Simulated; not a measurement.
# CK4Be, r2SCAN: a self-consistent calculation at fixed positions

Program: an electronic-structure code (development build), plane waves with its own PAW datasets. The cell is a crystal's, with a point defect. It was generated, and needn't be a real material.

## Input

Lengths are in Å, energies in eV and positions fractional. Keys for the starting density, mixing and convergence are left out.

```yaml
crystal:
  lattice:
    - [5.302595, -0.034973, 0.134061]
    - [-2.681585, 4.57109, -0.060095]
    - [0.221171, -3.023727, 8.091514]
  atoms:
    - { symbol: C, position: [0.103992, 0.177678, 0.234586] }
    - { symbol: K, position: [0.39467, 0.750678, 0.13381] }
    - { symbol: K, position: [0.617544, 0.265788, 0.884547] }
    - { symbol: K, position: [0.219607, 0.422481, 0.639698] }
    - { symbol: K, position: [0.795231, 0.560552, 0.363668] }
    - { symbol: Be, position: [0.996046, 0.018318, 0.996847] }
kpoints:
  mp_grid: { grid: [4, 4, 3], shift: [0.0, 0.5, 0.0] }
magnetization:
  spin_polarized: false
scf:
  occupations: { method: fermi_dirac, width: 0.0418 }
  lower_state_search: "off"
hamiltonian:
  pseudopotentials: { kind: paw }
  xc: r2scan
basis:
  ecutwfc: 500
```

## Result

- Free energy: -6510.0764 eV per cell, -1085.0127 eV per atom (its zero depends on the PAW datasets)
- Energy extrapolated to zero smearing: -6510.0746 eV per cell
- Valence electrons: 42
- k-points at the start of the run: 24
- Spin: not polarised

Electrons near each atom are the smooth valence density's integral over a sphere (radii in Å: C 1.06, K 1.40, Be 1.31). The spheres may overlap, only waves up to 11 Å⁻¹ are summed, and the values aren't ionic charges.

| Atom | Electrons |
|---|---|
| C 1 | 3.27 |
| K 2 | 7.88 |
| K 3 | 7.86 |
| K 4 | 7.82 |
| K 5 | 7.84 |
| Be 6 | 1.61 |

Long-wave Fourier components of the smooth valence density, as its integral over the cell times exp(-iG·r), in electrons:

| h k l | d, Å | Re | Im |
|---|---|---|---|
| 0 0 1 | 8.088 | 3.23 | -4.55 |
| 1 0 0 | 4.511 | -2.91 | -1.75 |
| 1 -1 0 | 4.491 | -1.06 | 1.32 |
| 0 1 -1 | 4.472 | -1.69 | 1.14 |
| 1 -1 1 | 4.367 | -6.66 | -1.37 |
| 0 1 0 | 4.268 | -9.63 | -3.56 |
| 1 0 -1 | 4.201 | -9.10 | 2.67 |
| 0 0 2 | 4.044 | -4.30 | -0.42 |
| 1 0 1 | 3.722 | -5.64 | -1.61 |
| 0 1 -2 | 3.635 | -5.18 | 2.33 |
| 1 -1 -1 | 3.597 | -4.64 | 1.18 |
| 1 -1 2 | 3.413 | 17.6 | -3.58 |
| 0 1 1 | 3.326 | 15.6 | -1.72 |
| 1 0 -2 | 3.248 | 15.7 | 2.07 |

This state isn't known to be the ground state.
